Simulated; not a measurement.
# Mg2LuDyOs2, PBE: a self-consistent calculation at fixed positions

Program: an electronic-structure code (development build), plane waves with its own PAW datasets. The cell is a crystal's, with a point defect. It was generated, and needn't be a real material.

## Input

Lengths are in Å, energies in eV and positions fractional. Keys for the starting density, mixing and convergence are left out.

```yaml
crystal:
  lattice:
    - [4.401861, -0.050094, 0.007062]
    - [-0.050094, 4.301356, -0.071778]
    - [0.0114, -0.115864, 6.878263]
  atoms:
    - { symbol: Mg, position: [0.002671, 0.983059, 0.01001] }
    - { symbol: Mg, position: [0.500365, 0.500143, 0.993523] }
    - { symbol: Lu, position: [0.482114, 0.996728, 0.662714] }
    - { symbol: Dy, position: [0.003868, 0.497764, 0.342593] }
    - { symbol: Os, position: [0.509282, 0.036983, 0.226421] }
    - { symbol: Os, position: [0.013102, 0.485255, 0.769892] }
kpoints:
  mp_grid: { grid: [4, 4, 3], shift: [0.5, 0.5, 0.0] }
magnetization:
  spin_polarized: false
scf:
  occupations: { method: fermi_dirac }
  lower_state_search: "off"
hamiltonian:
  pseudopotentials: { kind: paw }
  xc: pbe
basis:
  ecutwfc: 420
```

## Result

- Free energy: -51949.8221 eV per cell, -8658.3037 eV per atom (its zero depends on the PAW datasets)
- Energy extrapolated to zero smearing: -51949.3935 eV per cell
- Valence electrons: 97
- k-points at the start of the run: 24
- Spin: not polarised

Electrons near each atom are the smooth valence density's integral over a sphere (radii in Å: Mg 1.40, Lu 1.40, Dy 1.40, Os 1.40). The spheres may overlap, only waves up to 11 Å⁻¹ are summed, and the values aren't ionic charges.

| Atom | Electrons |
|---|---|
| Mg 1 | 9.34 |
| Mg 2 | 9.35 |
| Lu 3 | 22.79 |
| Dy 4 | 17.88 |
| Os 5 | 14.77 |
| Os 6 | 14.76 |

Long-wave Fourier components of the smooth valence density, as its integral over the cell times exp(-iG·r), in electrons:

| h k l | d, Å | Re | Im |
|---|---|---|---|
| 0 0 1 | 6.875 | 0.44 | 4.36 |
| 1 0 0 | 4.401 | -4.67 | -3.12 |
| 0 1 0 | 4.299 | 4.43 | -2.87 |
| 1 0 1 | 3.711 | 4.80 | -6.12 |
| 1 0 -1 | 3.702 | -1.40 | 8.48 |
| 0 1 -1 | 3.701 | 0.11 | -5.84 |
| 0 1 1 | 3.591 | -3.80 | 6.40 |
| 0 0 2 | 3.438 | -18.8 | -4.52 |
| 1 -1 0 | 3.111 | -34.5 | -2.00 |
| 1 1 0 | 3.041 | -33.6 | 1.05 |
| 1 -1 1 | 2.863 | 25.6 | -4.49 |
| 1 -1 -1 | 2.807 | 27.9 | 3.75 |
| 1 1 -1 | 2.803 | 22.1 | 6.40 |
| 1 1 1 | 2.759 | 30.7 | -2.37 |

This state isn't known to be the ground state.
